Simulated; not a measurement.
# ZrRb2Cl6, LDA: a self-consistent calculation at fixed positions

Program: an electronic-structure code (development build), plane waves with its own PAW datasets. The cell is disordered. It was generated, and needn't be a real material.

## Input

Lengths are in Å, energies in eV and positions fractional. Keys for the starting density, mixing and convergence are left out.

```yaml
crystal:
  lattice:
    - [7.263845, 0.203967, 0.958652]
    - [-0.84056, 6.225169, -0.950321]
    - [-0.249225, 0.287913, 6.136013]
  atoms:
    - { symbol: Zr, position: [0.709417, 0.957788, 0.501702] }
    - { symbol: Rb, position: [0.252362, 0.61361, 0.647706] }
    - { symbol: Rb, position: [0.297925, 0.092944, 0.201513] }
    - { symbol: Cl, position: [0.938904, 0.902, 0.909137] }
    - { symbol: Cl, position: [0.771211, 0.55919, 0.708945] }
    - { symbol: Cl, position: [0.701058, 0.388569, 0.324954] }
    - { symbol: Cl, position: [0.610431, 0.756848, 0.044294] }
    - { symbol: Cl, position: [0.802539, 0.251619, 0.931907] }
    - { symbol: Cl, position: [0.974697, 0.666958, 0.22033] }
kpoints:
  mp_grid: { grid: [3, 3, 3], shift: [0.5, 0.5, 0.5] }
magnetization:
  spin_polarized: false
scf:
  occupations: { method: fermi_dirac, width: 0.0238 }
  lower_state_search: "off"
hamiltonian:
  pseudopotentials: { kind: paw }
  xc: lda
basis:
  ecutwfc: 420
```

## Result

- Free energy: -16685.6778 eV per cell, -1853.9642 eV per atom (its zero depends on the PAW datasets)
- Energy extrapolated to zero smearing: -16685.6639 eV per cell
- Valence electrons: 72
- k-points at the start of the run: 14
- Spin: not polarised

Electrons near each atom are the smooth valence density's integral over a sphere (radii in Å: Zr 1.40, Rb 1.40, Cl 1.28). The spheres may overlap, only waves up to 11 Å⁻¹ are summed, and the values aren't ionic charges.

| Atom | Electrons |
|---|---|
| Zr 1 | 9.54 |
| Rb 2 | 7.42 |
| Rb 3 | 7.43 |
| Cl 4 | 6.16 |
| Cl 5 | 6.14 |
| Cl 6 | 6.11 |
| Cl 7 | 6.14 |
| Cl 8 | 6.11 |
| Cl 9 | 6.15 |

Long-wave Fourier components of the smooth valence density, as the integral over the cell of the density times exp(-iG·r), in electrons:

| h k l | d, Å | Re | Im |
|---|---|---|---|
| 1 0 0 | 7.250 | 3.26 | 20.6 |
| 0 1 0 | 6.280 | 1.84 | 10.5 |
| 0 0 1 | 6.098 | 1.43 | -2.45 |
| 1 -1 0 | 5.044 | -1.70 | -3.29 |
| 1 0 1 | 4.864 | 2.12 | 3.04 |
| 0 1 -1 | 4.581 | 7.50 | 3.90 |
| 1 1 0 | 4.497 | -1.71 | 3.27 |
| 1 0 -1 | 4.492 | 7.49 | -3.37 |
| 0 1 1 | 4.195 | -1.96 | -5.43 |
| 1 -1 1 | 4.153 | -6.26 | -5.36 |
| 1 -1 -1 | 3.666 | 15.5 | -4.79 |
| 1 1 -1 | 3.642 | 4.97 | -15.8 |
| 2 0 0 | 3.625 | -17.9 | 0.87 |
| 1 1 1 | 3.597 | -1.85 | -0.35 |

This state isn't known to be the ground state.
